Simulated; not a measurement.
# BaO3Ce, r2SCAN0: a self-consistent calculation at fixed positions

Program: an electronic-structure code (development build), plane waves with its own PAW datasets. The cell is a known structure type with other elements put in, at an estimated volume. It was generated, and needn't be a real material.

## Input

Lengths are in Å, energies in eV and positions fractional. Keys for the starting density, mixing and convergence are left out.

```yaml
crystal:
  lattice:
    - [4.388764, 0.0, 0.0]
    - [0.0, 4.388764, 0.0]
    - [0.0, 0.0, 4.388764]
  atoms:
    - { symbol: Ba, position: [0.5, 0.5, 0.5] }
    - { symbol: O, position: [0.5, 0.0, 0.0] }
    - { symbol: O, position: [0.0, 0.5, 0.0] }
    - { symbol: O, position: [0.0, 0.0, 0.5] }
    - { symbol: Ce, position: [0.0, 0.0, 0.0], spin: 1.0 }
kpoints:
  mp_grid: { grid: [3, 3, 3], shift: [0, 0, 0] }
magnetization:
  spin_polarized: true
scf:
  occupations: { method: fermi_dirac, width: 0.085 }
hamiltonian:
  pseudopotentials: { kind: paw }
  xc: r2scan0
basis:
  ecutwfc: 500
```

## Result

The hybrid ran on the mesh above. Its free energy and density were then corrected to a 4×4×4 mesh, by adding the change that an r2SCAN run showed between the two meshes.

- Free energy: -14266.6841 eV per cell, -2853.3368 eV per atom (its zero depends on the PAW datasets)
- Valence electrons: 40
- k-points at the start of the run: 4
- Spin: collinear, with every site's spin moment under 0.01 μB

Electrons near each atom are the smooth valence density's integral over a sphere (radii in Å: Ba 1.40, O 0.95, Ce 1.40). The spheres may overlap, only waves up to 11 Å⁻¹ are summed, and the values aren't ionic charges.

| Atom | Electrons |
|---|---|
| Ba 1 | 7.28 |
| O 2 | 5.75 |
| O 3 | 5.75 |
| O 4 | 5.75 |
| Ce 5 | 9.61 |

Long-wave Fourier components of the smooth valence density, as its integral over the cell times exp(-iG·r), in electrons:

| h k l | d, Å | Re | Im |
|---|---|---|---|
| 0 0 1 | 4.389 | 7.02 | 0.00 |
| 0 1 0 | 4.389 | 7.02 | 0.00 |
| 1 0 0 | 4.389 | 7.02 | 0.00 |
| 0 1 1 | 3.103 | 3.64 | 0.00 |
| 0 1 -1 | 3.103 | 3.64 | 0.00 |
| 1 0 1 | 3.103 | 3.64 | 0.00 |
| 1 0 -1 | 3.103 | 3.64 | 0.00 |
| 1 1 0 | 3.103 | 3.64 | 0.00 |
| 1 -1 0 | 3.103 | 3.64 | 0.00 |
| 1 1 1 | 2.534 | -11.3 | 0.00 |
| 1 1 -1 | 2.534 | -11.3 | 0.00 |
| 1 -1 1 | 2.534 | -11.3 | 0.00 |
| 1 -1 -1 | 2.534 | -11.3 | 0.00 |
| 0 0 2 | 2.194 | 13.9 | 0.00 |

This state isn't known to be the ground state. A hybrid can settle in a wrong state on a partly filled d or f shell, so these values are doubtful.
